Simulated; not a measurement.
# Hg2Mn4O8, a composed functional: a self-consistent calculation at fixed positions

Program: an electronic-structure code (development build), plane waves with its own PAW datasets. The cell is a known structure type with other elements put in, then strained and with its atoms displaced. It was generated, and needn't be a real material.

## Input

Lengths are in Å, energies in eV and positions fractional. Keys for the starting density, mixing and convergence are left out.

```yaml
crystal:
  lattice:
    - [-0.030939, 6.119833, 0.037978]
    - [6.194133, -0.030939, -0.065953]
    - [3.134824, 3.013797, -4.839636]
  atoms:
    - { symbol: Hg, position: [0.030288, 0.007476, 0.962061] }
    - { symbol: Hg, position: [0.800118, 0.23019, 0.472685] }
    - { symbol: Mn, position: [0.932047, 0.674366, 0.708259] }
    - { symbol: Mn, position: [0.3688, 0.614548, 0.230711] }
    - { symbol: Mn, position: [0.326556, 0.571052, 0.820066] }
    - { symbol: Mn, position: [0.474019, 0.102821, 0.226121] }
    - { symbol: O, position: [0.60863, 0.476664, 0.169257] }
    - { symbol: O, position: [0.117972, 0.434141, 0.721421] }
    - { symbol: O, position: [0.153592, 0.42683, 0.241641] }
    - { symbol: O, position: [0.083517, 0.838254, 0.766047] }
    - { symbol: O, position: [0.158377, 0.896484, 0.258733] }
    - { symbol: O, position: [0.644816, 0.38444, 0.741166] }
    - { symbol: O, position: [0.611928, 0.863664, 0.216632] }
    - { symbol: O, position: [0.640947, 0.863067, 0.723227] }
kpoints:
  mp_grid: { grid: [4, 4, 4], shift: [0.5, 0.5, 0.5] }
magnetization:
  spin_polarized: false
scf:
  occupations: { method: cold, width: 0.153 }
  lower_state_search: "off"
hamiltonian:
  pseudopotentials: { kind: paw }
  xc: { exchange: r2scan, correlation: pbesol }
basis:
  ecutwfc: 500
```

## Result

- Free energy: -47859.0246 eV per cell, -3418.5018 eV per atom (its zero depends on the PAW datasets)
- Energy extrapolated to zero smearing: -47859.0166 eV per cell
- Valence electrons: 148
- k-points at the start of the run: 32
- Spin: not polarised

Electrons near each atom are the smooth valence density's integral over a sphere (radii in Å: Hg 1.40, Mn 1.40, O 0.95). The spheres may overlap, only waves up to 11 Å⁻¹ are summed, and the values aren't ionic charges.

| Atom | Electrons |
|---|---|
| Hg 1 | 18.76 |
| Hg 2 | 19.01 |
| Mn 3 | 15.45 |
| Mn 4 | 15.70 |
| Mn 5 | 14.22 |
| Mn 6 | 14.62 |
| O 7 | 5.71 |
| O 8 | 5.69 |
| O 9 | 5.87 |
| O 10 | 5.86 |
| O 11 | 5.60 |
| O 12 | 5.53 |
| O 13 | 5.73 |
| O 14 | 5.69 |

Long-wave Fourier components of the smooth valence density, as its integral over the cell times exp(-iG·r), in electrons:

| h k l | d, Å | Re | Im |
|---|---|---|---|
| 0 1 1 | 5.264 | -7.02 | 1.25 |
| 1 0 0 | 5.197 | 5.41 | -4.76 |
| 0 1 0 | 5.161 | -3.22 | 7.57 |
| 1 0 1 | 5.139 | -7.77 | 9.03 |
| 0 0 1 | 4.824 | 7.43 | 0.37 |
| 1 -1 0 | 4.374 | -5.97 | 8.57 |
| 1 1 1 | 4.332 | -3.77 | -0.14 |
| 1 -1 -1 | 3.280 | 18.5 | -11.0 |
| 1 1 2 | 3.233 | 26.3 | 1.86 |
| 1 1 0 | 3.213 | 26.4 | 14.1 |
| 1 -1 1 | 3.202 | 32.1 | 7.20 |
| 0 2 1 | 3.096 | 23.3 | -7.19 |
| 2 0 1 | 3.060 | 20.7 | -10.9 |
| 0 1 2 | 2.880 | 28.6 | -23.1 |

This state isn't known to be the ground state.
